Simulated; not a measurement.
# NbCrF6, PBE: a self-consistent calculation at fixed positions

Program: an electronic-structure code (development build), plane waves with its own PAW datasets. The cell is a slab in vacuum. It was generated, and needn't be a real material.

## Input

Lengths are in Å, energies in eV and positions fractional. Keys for the starting density, mixing and convergence are left out.

```yaml
crystal:
  lattice:
    - [5.765319, 0.0, 0.0]
    - [2.70339, -4.800642, 0.0]
    - [0.0, 0.0, 17.3358]
  atoms:
    - { symbol: Nb, position: [0.70553, 0.852599, 0.156259] }
    - { symbol: Cr, position: [0.422467, 0.470575, 0.038303] }
    - { symbol: F, position: [0.815239, 0.003259, 0.226015] }
    - { symbol: F, position: [0.88163, 0.476937, 0.223503] }
    - { symbol: F, position: [0.589465, 0.662546, 0.105138] }
    - { symbol: F, position: [0.575287, 0.158451, 0.095716] }
    - { symbol: F, position: [0.415438, 0.953659, 0.227217] }
    - { symbol: F, position: [0.07573, 0.685624, 0.120516] }
kpoints:
  mp_grid: { grid: [4, 4, 1], shift: [0.0, 0.5, 0.0] }
magnetization:
  spin_polarized: false
scf:
  occupations: { method: fermi_dirac }
  lower_state_search: "off"
hamiltonian:
  pseudopotentials: { kind: paw }
  xc: pbe
basis:
  ecutwfc: 420
```

## Result

- Free energy: -12776.9019 eV per cell, -1597.1127 eV per atom (its zero depends on the PAW datasets)
- Energy extrapolated to zero smearing: -12776.7001 eV per cell
- Valence electrons: 69
- k-points at the start of the run: 8
- Spin: not polarised

Electrons near each atom are the smooth valence density's integral over a sphere (radii in Å: Nb 1.40, Cr 1.40, F 0.96). The spheres may overlap, only waves up to 11 Å⁻¹ are summed, and the values aren't ionic charges.

| Atom | Electrons |
|---|---|
| Nb 1 | 13.09 |
| Cr 2 | 13.30 |
| F 3 | 6.78 |
| F 4 | 6.63 |
| F 5 | 6.88 |
| F 6 | 6.89 |
| F 7 | 6.67 |
| F 8 | 6.72 |

Long-wave Fourier components of the smooth valence density, as its integral over the cell times exp(-iG·r), in electrons:

| h k l | d, Å | Re | Im |
|---|---|---|---|
| 0 0 1 | 17.336 | 39.6 | -47.6 |
| 0 0 2 | 8.668 | -8.22 | -42.6 |
| 0 0 3 | 5.779 | -18.2 | -9.54 |
| 1 0 0 | 5.024 | -16.5 | 14.2 |
| 1 1 0 | 4.861 | -5.80 | 13.0 |
| 1 0 1 | 4.825 | -0.95 | 9.24 |
| 1 0 -1 | 4.825 | -30.5 | -1.50 |
| 0 1 0 | 4.801 | -2.16 | 12.1 |
| 1 1 1 | 4.680 | 7.32 | 23.8 |
| 1 1 -1 | 4.680 | -1.79 | 2.13 |
| 0 1 1 | 4.627 | 1.91 | 0.20 |
| 0 1 -1 | 4.627 | -19.4 | 12.4 |
| 1 0 2 | 4.346 | -1.80 | -1.88 |
| 1 0 -2 | 4.346 | -23.1 | -23.4 |

This state isn't known to be the ground state.
